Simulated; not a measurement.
# Ti2O4, r2SCANh: a self-consistent calculation at fixed positions

Program: an electronic-structure code (development build), plane waves with its own PAW datasets. The cell is a known structure type with other elements put in, at an estimated volume. It was generated, and needn't be a real material.

## Input

Lengths are in Å, energies in eV and positions fractional. Keys for the starting density, mixing and convergence are left out.

```yaml
crystal:
  lattice:
    - [4.789651, 0.0, 0.0]
    - [0.0, 4.789651, 0.0]
    - [0.0, 0.0, 2.780138]
  atoms:
    - { symbol: Ti, position: [0.0, 0.0, 0.0], spin: 1.0 }
    - { symbol: Ti, position: [0.5, 0.5, 0.5], spin: 1.0 }
    - { symbol: O, position: [0.3018, 0.3018, 0.0], spin: 0.0 }
    - { symbol: O, position: [0.1982, 0.8018, 0.5], spin: 0.0 }
    - { symbol: O, position: [0.6982, 0.6982, 0.0], spin: 0.0 }
    - { symbol: O, position: [0.8018, 0.1982, 0.5], spin: 0.0 }
kpoints:
  mp_grid: { grid: [2, 2, 4], shift: [0, 0, 0] }
magnetization:
  spin_polarized: true
scf:
  occupations: { method: fermi_dirac }
hamiltonian:
  pseudopotentials: { kind: paw }
  xc: r2scanh
basis:
  ecutwfc: 500
```

## Result

The hybrid ran on the mesh above. Its free energy and density were then corrected to a 4×4×6 mesh, by adding the change that an r2SCAN run showed between the two meshes.

- Free energy: -7290.3705 eV per cell, -1215.0617 eV per atom (its zero depends on the PAW datasets)
- Valence electrons: 48
- k-points at the start of the run: 9
- Spin: collinear, with every site's spin moment under 0.01 μB

Electrons near each atom are the smooth valence density's integral over a sphere (radii in Å: Ti 1.40, O 0.95). The spheres may overlap, only waves up to 11 Å⁻¹ are summed, and the values aren't ionic charges.

| Atom | Electrons |
|---|---|
| Ti 1 | 11.83 |
| Ti 2 | 11.83 |
| O 3 | 5.80 |
| O 4 | 5.80 |
| O 5 | 5.80 |
| O 6 | 5.80 |

Long-wave Fourier components of the smooth valence density, as its integral over the cell times exp(-iG·r), in electrons:

| h k l | d, Å | Re | Im |
|---|---|---|---|
| 1 1 0 | 3.387 | 17.3 | 0.00 |
| 1 -1 0 | 3.387 | 17.3 | 0.00 |
| 0 1 1 | 2.404 | 6.75 | 0.00 |
| 0 1 -1 | 2.404 | 6.75 | 0.00 |
| 1 0 1 | 2.404 | 6.75 | 0.00 |
| 1 0 -1 | 2.404 | 6.75 | 0.00 |
| 0 2 0 | 2.395 | -0.28 | 0.00 |
| 2 0 0 | 2.395 | -0.28 | 0.00 |
| 1 1 1 | 2.149 | -12.0 | 0.00 |
| 1 1 -1 | 2.149 | -12.0 | 0.00 |
| 1 -1 1 | 2.149 | 12.0 | 0.00 |
| 1 -1 -1 | 2.149 | 12.0 | 0.00 |
| 1 2 0 | 2.142 | 7.79 | 0.00 |
| 1 -2 0 | 2.142 | -7.79 | 0.00 |

This state isn't known to be the ground state. A hybrid can settle in a wrong state on a partly filled d or f shell, so these values are doubtful.
